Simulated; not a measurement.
# Co2TbB2, PBE: a self-consistent calculation at fixed positions

Program: an electronic-structure code (development build), plane waves with its own PAW datasets. The cell is strained, with displaced atoms. It was generated, and needn't be a real material.

## Input

Lengths are in Å, energies in eV and positions fractional. Keys for the starting density, mixing and convergence are left out.

```yaml
crystal:
  lattice:
    - [0.010695, 3.544127, 0.014256]
    - [3.539791, 0.010695, -0.007679]
    - [1.78541, 1.758535, -4.622665]
  atoms:
    - { symbol: Co, position: [0.737603, 0.205806, 0.500067] }
    - { symbol: Co, position: [0.235094, 0.753118, 0.518002] }
    - { symbol: Tb, position: [0.973704, 0.927408, 0.982406] }
    - { symbol: B, position: [0.334925, 0.397767, 0.244515] }
    - { symbol: B, position: [0.608539, 0.633358, 0.714261] }
kpoints:
  mp_grid: { grid: [5, 5, 4], shift: [0.5, 0.5, 0.5] }
magnetization:
  spin_polarized: false
scf:
  occupations: { method: fermi_dirac }
  lower_state_search: "off"
hamiltonian:
  pseudopotentials: { kind: paw }
  xc: pbe
basis:
  ecutwfc: 420
```

## Result

- Free energy: -20504.3708 eV per cell, -4100.8742 eV per atom (its zero depends on the PAW datasets)
- Energy extrapolated to zero smearing: -20503.9678 eV per cell
- Valence electrons: 59
- k-points at the start of the run: 50
- Spin: not polarised

Electrons near each atom are the smooth valence density's integral over a sphere (radii in Å: Co 1.39, Tb 1.40, B 1.15). The spheres may overlap, only waves up to 11 Å⁻¹ are summed, and the values aren't ionic charges.

| Atom | Electrons |
|---|---|
| Co 1 | 17.42 |
| Co 2 | 17.45 |
| Tb 3 | 17.10 |
| B 4 | 2.78 |
| B 5 | 3.16 |

Long-wave Fourier components of the smooth valence density, as its integral over the cell times exp(-iG·r), in electrons:

| h k l | d, Å | Re | Im |
|---|---|---|---|
| 0 0 1 | 4.626 | -15.1 | 3.31 |
| 1 0 0 | 3.318 | 10.5 | 1.72 |
| 0 1 1 | 3.311 | 3.23 | 6.32 |
| 0 1 0 | 3.301 | 12.8 | 6.31 |
| 1 0 1 | 3.300 | 11.2 | 2.75 |
| 1 1 1 | 2.512 | -12.7 | 3.56 |
| 1 -1 0 | 2.497 | -11.0 | -1.28 |
| 1 0 -1 | 2.336 | 9.18 | 0.39 |
| 0 1 2 | 2.330 | 14.2 | 6.06 |
| 0 1 -1 | 2.320 | 7.84 | 2.46 |
| 1 0 2 | 2.317 | 7.35 | 4.05 |
| 0 0 2 | 2.313 | 28.4 | -0.89 |
| 1 1 0 | 2.210 | 27.0 | 9.39 |
| 1 -1 -1 | 2.205 | 27.9 | -3.19 |

This state isn't known to be the ground state.
